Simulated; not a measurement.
# KCoF3, r2SCAN0: a self-consistent calculation at fixed positions

Program: an electronic-structure code (development build), plane waves with its own PAW datasets. The cell is a known structure type with other elements put in, at an estimated volume. It was generated, and needn't be a real material.

## Input

Lengths are in Å, energies in eV and positions fractional. Keys for the starting density, mixing and convergence are left out.

```yaml
crystal:
  lattice:
    - [3.857466, 0.0, 0.0]
    - [0.0, 3.857466, 0.0]
    - [0.0, 0.0, 3.857466]
  atoms:
    - { symbol: K, position: [0.5, 0.5, 0.5] }
    - { symbol: Co, position: [0.0, 0.0, 0.0], spin: 3.0 }
    - { symbol: F, position: [0.5, 0.0, 0.0] }
    - { symbol: F, position: [0.0, 0.5, 0.0] }
    - { symbol: F, position: [0.0, 0.0, 0.5] }
kpoints:
  mp_grid: { grid: [3, 3, 3], shift: [0, 0, 0] }
magnetization:
  spin_polarized: true
scf:
  occupations: { method: methfessel_paxton, width: 0.0143 }
hamiltonian:
  pseudopotentials: { kind: paw }
  xc: r2scan0
basis:
  ecutwfc: 500
```

## Result

The hybrid ran on the mesh above. Its free energy and density were then corrected to a 5×5×5 mesh, by adding the change that an r2SCAN run showed between the two meshes.

- Free energy: -9104.8178 eV per cell, -1820.9636 eV per atom (its zero depends on the PAW datasets)
- Valence electrons: 47
- Spin: collinear
- Total spin moment of the cell: about 3.0 μB

Electrons near each atom are the smooth valence density's integral over a sphere (radii in Å: K 1.40, Co 1.39, F 0.96). The spheres may overlap, only waves up to 11 Å⁻¹ are summed, and the values aren't ionic charges. The spin moments are the program's own, from other spheres that don't overlap.

| Atom | Electrons | Spin moment, μB |
|---|---|---|
| K 1 | 7.83 | 0.00 |
| Co 2 | 17.26 | 2.63 |
| F 3 | 6.85 | 0.06 |
| F 4 | 6.85 | 0.06 |
| F 5 | 6.85 | 0.06 |

Long-wave Fourier components of the smooth valence density, as its integral over the cell times exp(-iG·r), in electrons:

| h k l | d, Å | Re | Im |
|---|---|---|---|
| 0 0 1 | 3.857 | 13.8 | 0.00 |
| 0 1 0 | 3.857 | 13.8 | 0.00 |
| 1 0 0 | 3.857 | 13.8 | 0.00 |
| 0 1 1 | 2.728 | 11.2 | 0.00 |
| 0 1 -1 | 2.728 | 11.2 | 0.00 |
| 1 0 1 | 2.728 | 11.2 | 0.00 |
| 1 0 -1 | 2.728 | 11.2 | 0.00 |
| 1 1 0 | 2.728 | 11.2 | 0.00 |
| 1 -1 0 | 2.728 | 11.2 | 0.00 |
| 1 1 1 | 2.227 | -6.55 | 0.00 |
| 1 1 -1 | 2.227 | -6.55 | 0.00 |
| 1 -1 1 | 2.227 | -6.50 | 0.00 |
| 1 -1 -1 | 2.227 | -6.55 | 0.00 |
| 0 0 2 | 1.929 | 23.7 | 0.00 |

This state isn't known to be the ground state. A hybrid can settle in a wrong state on a partly filled d or f shell, so these values are doubtful.
